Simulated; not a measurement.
# KF6CrCs2, PBE +U: a self-consistent calculation at fixed positions

Program: an electronic-structure code (development build), plane waves with its own PAW datasets. The cell is a known structure type with other elements put in, at an estimated volume. It was generated, and needn't be a real material.

## Input

Lengths are in Å, energies in eV and positions fractional. Keys for the starting density, mixing and convergence are left out.

```yaml
crystal:
  lattice:
    - [0.0, 4.4981481, 4.4981481]
    - [4.4981481, 0.0, 4.4981481]
    - [4.4981481, 4.4981481, 0.0]
  atoms:
    - { symbol: K, position: [0.5, 0.5, 0.5] }
    - { symbol: F, position: [0.776, 0.224, 0.224] }
    - { symbol: F, position: [0.224, 0.776, 0.224] }
    - { symbol: F, position: [0.224, 0.776, 0.776] }
    - { symbol: F, position: [0.776, 0.224, 0.776] }
    - { symbol: F, position: [0.224, 0.224, 0.776] }
    - { symbol: F, position: [0.776, 0.776, 0.224] }
    - { symbol: Cr, position: [0.0, 0.0, 0.0] }
    - { symbol: Cs, position: [0.25, 0.25, 0.25] }
    - { symbol: Cs, position: [0.75, 0.75, 0.75] }
kpoints:
  mp_grid: { grid: [4, 4, 4], shift: [0.0, 0.0, 0.0] }
magnetization:
  spin_polarized: true
scf:
  occupations: { method: fermi_dirac }
hamiltonian:
  pseudopotentials: { kind: paw }
  xc: pbe
  hubbard:
    projectors: all-electron-ortho-atomic
    sites:
      - { species: Cr, l: d, u_eff: 3.76 }
      - { species: F, l: p, u_eff: 0.0 }
    v: [{ species: [Cr, F], l: [d, p], v: 0.29, r_cut: 2.418 }]
basis:
  ecutwfc: 420
```

## Result

- Free energy: -21116.9524 eV per cell, -2111.6952 eV per atom (its zero depends on the PAW datasets)
- Energy extrapolated to zero smearing: -21116.9524 eV per cell
- Valence electrons: 83
- k-points at the start of the run: 8
- Spin: collinear
- Total spin moment of the cell: about 3.0 μB

Electrons near each atom are the smooth valence density's integral over a sphere (radii in Å: K 1.40, F 0.96, Cr 1.40, Cs 1.40). The spheres may overlap, only waves up to 11 Å⁻¹ are summed, and the values aren't ionic charges. The spin moments are the program's own, from other spheres that don't overlap.

| Atom | Electrons | Spin moment, μB |
|---|---|---|
| K 1 | 7.95 | 0.00 |
| F 2 | 6.70 | 0.00 |
| F 3 | 6.70 | 0.00 |
| F 4 | 6.70 | 0.00 |
| F 5 | 6.70 | 0.00 |
| F 6 | 6.70 | 0.00 |
| F 7 | 6.70 | 0.00 |
| Cr 8 | 13.44 | 2.52 |
| Cs 9 | 6.70 | 0.00 |
| Cs 10 | 6.70 | 0.00 |

Long-wave Fourier components of the smooth valence density, as its integral over the cell times exp(-iG·r), in electrons:

| h k l | d, Å | Re | Im |
|---|---|---|---|
| 0 0 1 | 5.194 | 11.0 | 0.00 |
| 0 1 0 | 5.194 | 11.0 | 0.00 |
| 1 0 0 | 5.194 | 11.0 | 0.00 |
| 1 1 1 | 5.194 | 11.0 | 0.00 |
| 0 1 1 | 4.498 | 20.6 | 0.00 |
| 1 0 1 | 4.498 | 20.6 | 0.00 |
| 1 1 0 | 4.498 | 20.6 | 0.00 |
| 1 2 1 | 3.181 | 11.3 | 0.00 |
| 2 1 1 | 3.181 | 11.3 | 0.00 |
| 0 1 -1 | 3.181 | 11.3 | 0.00 |
| 1 0 -1 | 3.181 | 11.3 | 0.00 |
| 1 1 2 | 3.181 | 11.3 | 0.00 |
| 1 -1 0 | 3.181 | 11.3 | 0.00 |
| 0 1 2 | 2.712 | 2.45 | 0.00 |

This state isn't known to be the ground state.
